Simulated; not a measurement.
# Pd2Br4, r2SCAN: a self-consistent calculation at fixed positions

Program: an electronic-structure code (development build), plane waves with its own PAW datasets. The cell is a known structure type with other elements put in, then strained and with its atoms displaced. It was generated, and needn't be a real material.

## Input

Lengths are in Å, energies in eV and positions fractional. Keys for the starting density, mixing and convergence are left out.

```yaml
crystal:
  lattice:
    - [3.922054, -0.047408, 0.055533]
    - [-0.04156, 3.419319, -0.034893]
    - [0.160333, -0.114916, 11.299641]
  atoms:
    - { symbol: Pd, position: [0.006314, 0.470816, 0.005833] }
    - { symbol: Pd, position: [0.477589, 0.007357, 0.499773] }
    - { symbol: Br, position: [0.182318, 0.971457, 0.125612] }
    - { symbol: Br, position: [0.313077, 0.501631, 0.647269] }
    - { symbol: Br, position: [0.67512, 0.47547, 0.366992] }
    - { symbol: Br, position: [0.833541, 0.039121, 0.867997] }
kpoints:
  mp_grid: { grid: [5, 5, 2], shift: [0.0, 0.0, 0.5] }
magnetization:
  spin_polarized: false
scf:
  occupations: { method: cold, width: 0.063 }
  lower_state_search: "off"
hamiltonian:
  pseudopotentials: { kind: paw }
  xc: r2scan
basis:
  ecutwfc: 500
```

## Result

- Free energy: -25144.4895 eV per cell, -4190.7483 eV per atom (its zero depends on the PAW datasets)
- Energy extrapolated to zero smearing: -25144.4895 eV per cell
- Valence electrons: 64
- k-points at the start of the run: 25
- Spin: not polarised

Electrons near each atom are the smooth valence density's integral over a sphere (radii in Å: Pd 1.40, Br 1.40). The spheres may overlap, only waves up to 11 Å⁻¹ are summed, and the values aren't ionic charges.

| Atom | Electrons |
|---|---|
| Pd 1 | 17.65 |
| Pd 2 | 17.39 |
| Br 3 | 6.35 |
| Br 4 | 6.13 |
| Br 5 | 6.21 |
| Br 6 | 6.26 |

Long-wave Fourier components of the smooth valence density, as the integral over the cell of the density times exp(-iG·r), in electrons:

| h k l | d, Å | Re | Im |
|---|---|---|---|
| 0 0 1 | 11.295 | 0.68 | -0.09 |
| 0 0 2 | 5.647 | 28.8 | -0.94 |
| 1 0 0 | 3.920 | 0.43 | -2.76 |
| 0 0 3 | 3.765 | 0.84 | -2.79 |
| 1 0 1 | 3.736 | 31.4 | 0.89 |
| 1 0 -1 | 3.672 | 30.3 | 1.02 |
| 0 1 0 | 3.418 | 0.09 | -3.69 |
| 0 1 -1 | 3.290 | -16.5 | -1.77 |
| 1 0 2 | 3.263 | -10.9 | -2.84 |
| 0 1 1 | 3.254 | -15.4 | -1.24 |
| 1 0 -2 | 3.179 | 11.3 | -0.95 |
| 0 1 -2 | 2.950 | -0.47 | -3.30 |
| 0 1 2 | 2.899 | 2.38 | -1.75 |
| 0 0 4 | 2.824 | 12.4 | -1.12 |

This state isn't known to be the ground state.
